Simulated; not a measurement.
# Sn4Cu4La2, PBE: a self-consistent calculation at fixed positions

Program: an electronic-structure code (development build), plane waves with its own PAW datasets. The cell is strained, with displaced atoms. It was generated, and needn't be a real material.

## Input

Lengths are in Å, energies in eV and positions fractional. Keys for the starting density, mixing and convergence are left out.

```yaml
crystal:
  lattice:
    - [4.616818, 0.006511, 0.002884]
    - [0.006511, 4.625212, -0.003116]
    - [0.006789, -0.007336, 10.876253]
  atoms:
    - { symbol: Sn, position: [0.004436, 0.486871, 0.875749] }
    - { symbol: Sn, position: [0.510257, 0.987733, 0.123017] }
    - { symbol: Cu, position: [0.967645, 0.477312, 0.627481] }
    - { symbol: Cu, position: [0.507664, 0.992217, 0.375375] }
    - { symbol: La, position: [0.007287, 0.512344, 0.239747] }
    - { symbol: La, position: [0.544216, 0.00651, 0.765714] }
    - { symbol: Sn, position: [0.011386, 0.023211, 0.501134] }
    - { symbol: Sn, position: [0.508927, 0.515401, 0.504099] }
    - { symbol: Cu, position: [0.017427, 0.012959, 0.011679] }
    - { symbol: Cu, position: [0.504845, 0.508491, 0.005029] }
kpoints:
  mp_grid: { grid: [4, 4, 2], shift: [0.5, 0.0, 0.5] }
magnetization:
  spin_polarized: false
scf:
  occupations: { method: fermi_dirac }
  lower_state_search: "off"
hamiltonian:
  pseudopotentials: { kind: paw }
  xc: pbe
basis:
  ecutwfc: 420
```

## Result

- Free energy: -63101.9298 eV per cell, -6310.1930 eV per atom (its zero depends on the PAW datasets)
- Energy extrapolated to zero smearing: -63101.8683 eV per cell
- Valence electrons: 154
- k-points at the start of the run: 16
- Spin: not polarised

Electrons near each atom are the smooth valence density's integral over a sphere (radii in Å: Sn 1.40, Cu 1.40, La 1.40). The spheres may overlap, only waves up to 11 Å⁻¹ are summed, and the values aren't ionic charges.

| Atom | Electrons |
|---|---|
| Sn 1 | 12.34 |
| Sn 2 | 12.41 |
| Cu 3 | 18.59 |
| Cu 4 | 18.51 |
| La 5 | 8.07 |
| La 6 | 8.10 |
| Sn 7 | 12.31 |
| Sn 8 | 12.32 |
| Cu 9 | 18.48 |
| Cu 10 | 18.47 |

Long-wave Fourier components of the smooth valence density, as its integral over the cell times exp(-iG·r), in electrons:

| h k l | d, Å | Re | Im |
|---|---|---|---|
| 0 0 1 | 10.876 | 5.04 | -1.23 |
| 0 0 2 | 5.438 | 42.3 | -3.86 |
| 0 1 0 | 4.625 | 0.08 | -2.37 |
| 1 0 0 | 4.617 | -0.15 | 4.69 |
| 0 1 -1 | 4.258 | -4.14 | 27.4 |
| 0 1 1 | 4.254 | 4.04 | -25.2 |
| 1 0 1 | 4.252 | -3.23 | 21.1 |
| 1 0 -1 | 4.248 | 3.39 | -28.3 |
| 0 0 3 | 3.625 | 19.2 | -4.63 |
| 0 1 -2 | 3.526 | 2.04 | -14.1 |
| 1 0 2 | 3.522 | 1.60 | -17.4 |
| 0 1 2 | 3.521 | -0.98 | 12.2 |
| 1 0 -2 | 3.517 | -3.90 | 12.3 |
| 1 1 0 | 3.272 | -8.35 | -11.2 |

This state isn't known to be the ground state.
